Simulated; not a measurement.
# K2Se4Nb2, a composed functional: a self-consistent calculation at fixed positions

Program: an electronic-structure code (development build), plane waves with its own PAW datasets. The cell is strained, with displaced atoms. It was generated, and needn't be a real material.

## Input

Lengths are in Å, energies in eV and positions fractional. Keys for the starting density, mixing and convergence are left out.

```yaml
crystal:
  lattice:
    - [3.402292, 0.043273, 0.05694]
    - [-1.66367, 2.979742, -0.041899]
    - [0.27881, -0.075931, 17.680328]
  atoms:
    - { symbol: K, position: [0.015306, 0.980083, 0.997453] }
    - { symbol: K, position: [0.02396, 0.045788, 0.505625] }
    - { symbol: Se, position: [0.260978, 0.614819, 0.158524] }
    - { symbol: Se, position: [0.674568, 0.332655, 0.650965] }
    - { symbol: Se, position: [0.190064, 0.638288, 0.358525] }
    - { symbol: Se, position: [0.589457, 0.227349, 0.849462] }
    - { symbol: Nb, position: [0.994535, 0.94825, 0.247162] }
    - { symbol: Nb, position: [0.964865, 0.962848, 0.731912] }
kpoints:
  mp_grid: { grid: [6, 6, 1], shift: [0.0, 0.5, 0.0] }
magnetization:
  spin_polarized: false
scf:
  occupations: { method: fermi_dirac, width: 0.0163 }
  lower_state_search: "off"
hamiltonian:
  pseudopotentials: { kind: paw }
  xc: { exchange: { b88: 0.39, rpbe: 0.61 }, correlation: pbe }
basis:
  ecutwfc: 420
```

## Result

- Free energy: -34121.8630 eV per cell, -4265.2329 eV per atom (its zero depends on the PAW datasets)
- Energy extrapolated to zero smearing: -34121.8627 eV per cell
- Valence electrons: 108
- k-points at the start of the run: 18
- Spin: not polarised

Electrons near each atom are the smooth valence density's integral over a sphere (radii in Å: K 1.40, Se 1.40, Nb 1.40). The spheres may overlap, only waves up to 11 Å⁻¹ are summed, and the values aren't ionic charges.

| Atom | Electrons |
|---|---|
| K 1 | 7.88 |
| K 2 | 7.92 |
| Se 3 | 15.35 |
| Se 4 | 15.48 |
| Se 5 | 15.08 |
| Se 6 | 14.98 |
| Nb 7 | 11.44 |
| Nb 8 | 11.46 |

Long-wave Fourier components of the smooth valence density, as its integral over the cell times exp(-iG·r), in electrons:

| h k l | d, Å | Re | Im |
|---|---|---|---|
| 0 0 1 | 17.673 | -2.55 | 0.49 |
| 0 0 2 | 8.836 | -26.4 | -2.33 |
| 0 0 3 | 5.891 | 1.62 | 1.46 |
| 0 0 4 | 4.418 | -11.6 | 8.96 |
| 0 0 5 | 3.534 | 2.66 | -0.65 |
| 0 1 0 | 3.001 | 3.77 | -1.82 |
| 1 0 0 | 2.991 | 12.4 | -5.02 |
| 0 1 -1 | 2.963 | -25.8 | -9.64 |
| 1 0 1 | 2.961 | -36.5 | -15.5 |
| 0 1 1 | 2.954 | 32.8 | 9.33 |
| 0 0 6 | 2.945 | 32.1 | -11.2 |
| 1 0 -1 | 2.938 | 24.4 | 12.0 |
| 1 -1 0 | 2.927 | -6.97 | -7.61 |
| 1 -1 1 | 2.903 | 23.3 | 4.68 |

This state isn't known to be the ground state.
